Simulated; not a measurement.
# PtMn3NO3PdSr2, r2SCAN +U: a self-consistent calculation at fixed positions

Program: an electronic-structure code (development build), plane waves with its own PAW datasets. The cell is a stack of two films. It was generated, and needn't be a real material.

## Input

Lengths are in Å, energies in eV and positions fractional. Keys for the starting density, mixing and convergence are left out.

```yaml
crystal:
  lattice:
    - [3.82888, 0.009069, -0.099866]
    - [-0.00856, -3.745383, 0.019942]
    - [-0.283623, -0.059999, 11.353513]
  atoms:
    - { symbol: Pt, position: [0.198958, 0.241388, 0.293208], spin: 0.0 }
    - { symbol: Mn, position: [0.311031, 0.806155, 0.104742], spin: 4.5 }
    - { symbol: Mn, position: [0.78075, 0.780548, 0.285561], spin: 4.5 }
    - { symbol: Mn, position: [0.764802, 0.292108, 0.08991], spin: 4.5 }
    - { symbol: "N", position: [0.739652, 0.7954, 0.087206], spin: 0.0 }
    - { symbol: O, position: [0.628827, 0.974103, 0.692892], spin: 0.0 }
    - { symbol: Pd, position: [0.166192, 0.930499, 0.683804], spin: 1.0 }
    - { symbol: O, position: [0.18995, 0.950255, 0.532958], spin: 0.0 }
    - { symbol: O, position: [0.194414, 0.953449, 0.868068], spin: 0.0 }
    - { symbol: Sr, position: [0.652229, 0.463925, 0.853935], spin: 0.0 }
    - { symbol: Sr, position: [0.645402, 0.362594, 0.542058], spin: 0.0 }
kpoints:
  mp_grid: { grid: [5, 5, 2], shift: [0.5, 0.5, 0.5] }
magnetization:
  spin_polarized: true
scf:
  occupations: { method: fermi_dirac, width: 0.0278 }
hamiltonian:
  pseudopotentials: { kind: paw }
  xc: r2scan
  hubbard:
    projectors: all-electron-ortho-atomic
    sites:
      - { species: Mn, l: d, u_eff: 4.54 }
      - { species: Pd, l: d, u_eff: 1.93 }
      - { species: O, l: p, u_eff: 4.71 }
basis:
  ecutwfc: 500
```

## Result

- Free energy: -40427.9930 eV per cell, -3675.2721 eV per atom (its zero depends on the PAW datasets)
- Energy extrapolated to zero smearing: -40427.9909 eV per cell
- Valence electrons: 124
- k-points at the start of the run: 25
- Spin: collinear
- Total spin moment of the cell: about 4.7 μB

Electrons near each atom are the smooth valence density's integral over a sphere (radii in Å: Pt 1.40, Mn 1.40, N 1.02, O 0.95, Pd 1.40, Sr 1.40). The spheres may overlap, only waves up to 11 Å⁻¹ are summed, and the values aren't ionic charges. The spin moments are the program's own, from other spheres that don't overlap.

| Atom | Electrons | Spin moment, μB |
|---|---|---|
| Pt 1 | 17.13 | 0.05 |
| Mn 2 | 15.10 | -3.24 |
| Mn 3 | 14.27 | 4.19 |
| Mn 4 | 14.94 | 3.50 |
| N 5 | 5.40 | 0.01 |
| O 6 | 5.95 | 0.00 |
| Pd 7 | 18.59 | -0.01 |
| O 8 | 5.91 | 0.00 |
| O 9 | 5.69 | -0.02 |
| Sr 10 | 8.08 | 0.02 |
| Sr 11 | 8.22 | 0.00 |

Long-wave Fourier components of the smooth valence density, as its integral over the cell times exp(-iG·r), in electrons:

| h k l | d, Å | Re | Im |
|---|---|---|---|
| 0 0 1 | 11.342 | 5.81 | -13.2 |
| 0 0 2 | 5.671 | -19.7 | -23.4 |
| 1 0 0 | 3.825 | 2.76 | -4.34 |
| 0 0 3 | 3.781 | 9.53 | -2.12 |
| 0 1 0 | 3.745 | 22.6 | 5.73 |
| 1 0 -1 | 3.682 | -12.6 | 11.5 |
| 1 0 1 | 3.570 | 2.53 | 5.62 |
| 0 1 1 | 3.567 | -10.5 | 14.2 |
| 0 1 -1 | 3.545 | -2.97 | -6.87 |
| 1 0 -2 | 3.249 | -7.63 | 3.63 |
| 0 1 2 | 3.140 | -3.23 | -17.5 |
| 0 1 -2 | 3.110 | -18.0 | 6.44 |
| 1 0 2 | 3.099 | -7.84 | 9.88 |
| 0 0 4 | 2.835 | -9.30 | -26.8 |

This state isn't known to be the ground state.
